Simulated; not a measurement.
# Cl8Pa2, r2SCAN with spin-orbit coupling: a self-consistent calculation at fixed positions

Program: an electronic-structure code (development build), plane waves with its own PAW datasets. The cell is strained, with displaced atoms. It was generated, and needn't be a real material.

## Input

Lengths are in Å, energies in eV and positions fractional. Keys for the starting density, mixing and convergence are left out.

```yaml
crystal:
  lattice:
    - [-4.340611, 4.34039, 3.820452]
    - [4.392907, -4.3619, 3.903097]
    - [4.313203, 4.334492, -3.844539]
  atoms:
    - { symbol: Cl, position: [0.340687, 0.777625, 0.576888] }
    - { symbol: Cl, position: [0.807253, 0.738238, 0.43011] }
    - { symbol: Cl, position: [0.661263, 0.727989, 0.90621] }
    - { symbol: Cl, position: [0.771507, 0.292464, 0.068928] }
    - { symbol: Cl, position: [0.652682, 0.222915, 0.469591] }
    - { symbol: Cl, position: [0.215389, 0.658042, 0.927549] }
    - { symbol: Cl, position: [0.258919, 0.233618, 0.076385] }
    - { symbol: Cl, position: [0.181057, 0.233165, 0.54745] }
    - { symbol: Pa, position: [0.111999, 0.889561, 0.238659] }
    - { symbol: Pa, position: [0.897427, 0.184411, 0.775322] }
kpoints:
  mp_grid: { grid: [3, 3, 3], shift: [0.0, 0.0, 0.0] }
magnetization:
  noncollinear: true
  spin_orbit: true
scf:
  occupations: { method: fermi_dirac, width: 0.0137 }
hamiltonian:
  pseudopotentials: { kind: paw_fr }
  xc: r2scan
basis:
  ecutwfc: 500
```

## Result

- Free energy: -35938.7709 eV per cell, -3593.8771 eV per atom (its zero depends on the PAW datasets)
- Energy extrapolated to zero smearing: -35938.7599 eV per cell
- Valence electrons: 82
- k-points at the start of the run: 14
- Spin: spinor wavefunctions, with every site's spin moment under 0.01 μB

Electrons near each atom are the smooth valence density's integral over a sphere (radii in Å: Cl 1.28, Pa 1.40). The spheres may overlap, only waves up to 11 Å⁻¹ are summed, and the values aren't ionic charges.

| Atom | Electrons |
|---|---|
| Cl 1 | 6.16 |
| Cl 2 | 6.19 |
| Cl 3 | 6.16 |
| Cl 4 | 6.22 |
| Cl 5 | 6.25 |
| Cl 6 | 6.21 |
| Cl 7 | 6.23 |
| Cl 8 | 6.28 |
| Pa 9 | 9.41 |
| Pa 10 | 9.48 |

Long-wave Fourier components of the smooth valence density, as its integral over the cell times exp(-iG·r), in electrons:

| h k l | d, Å | Re | Im |
|---|---|---|---|
| 1 -1 0 | 6.164 | -0.52 | 1.91 |
| 0 0 1 | 6.126 | 0.89 | 1.49 |
| 0 1 0 | 5.816 | 8.04 | -3.11 |
| 0 1 -1 | 5.784 | -9.62 | 2.94 |
| 1 0 0 | 5.753 | 11.0 | -1.07 |
| 1 0 -1 | 5.739 | 7.31 | 1.53 |
| 1 -1 -1 | 4.353 | 18.7 | 8.12 |
| 1 -1 1 | 4.337 | -20.2 | -1.19 |
| 1 1 -1 | 3.861 | -3.26 | -1.76 |
| 1 -2 0 | 3.502 | -2.37 | -5.11 |
| 1 -2 1 | 3.491 | -3.95 | -2.64 |
| 0 1 1 | 3.481 | -2.09 | -3.62 |
| 1 0 1 | 3.463 | -0.82 | -1.92 |
| 2 -1 -1 | 3.461 | -1.47 | 1.03 |

A later search on this cell and these settings reached a lower state, so the state above isn't the ground state.
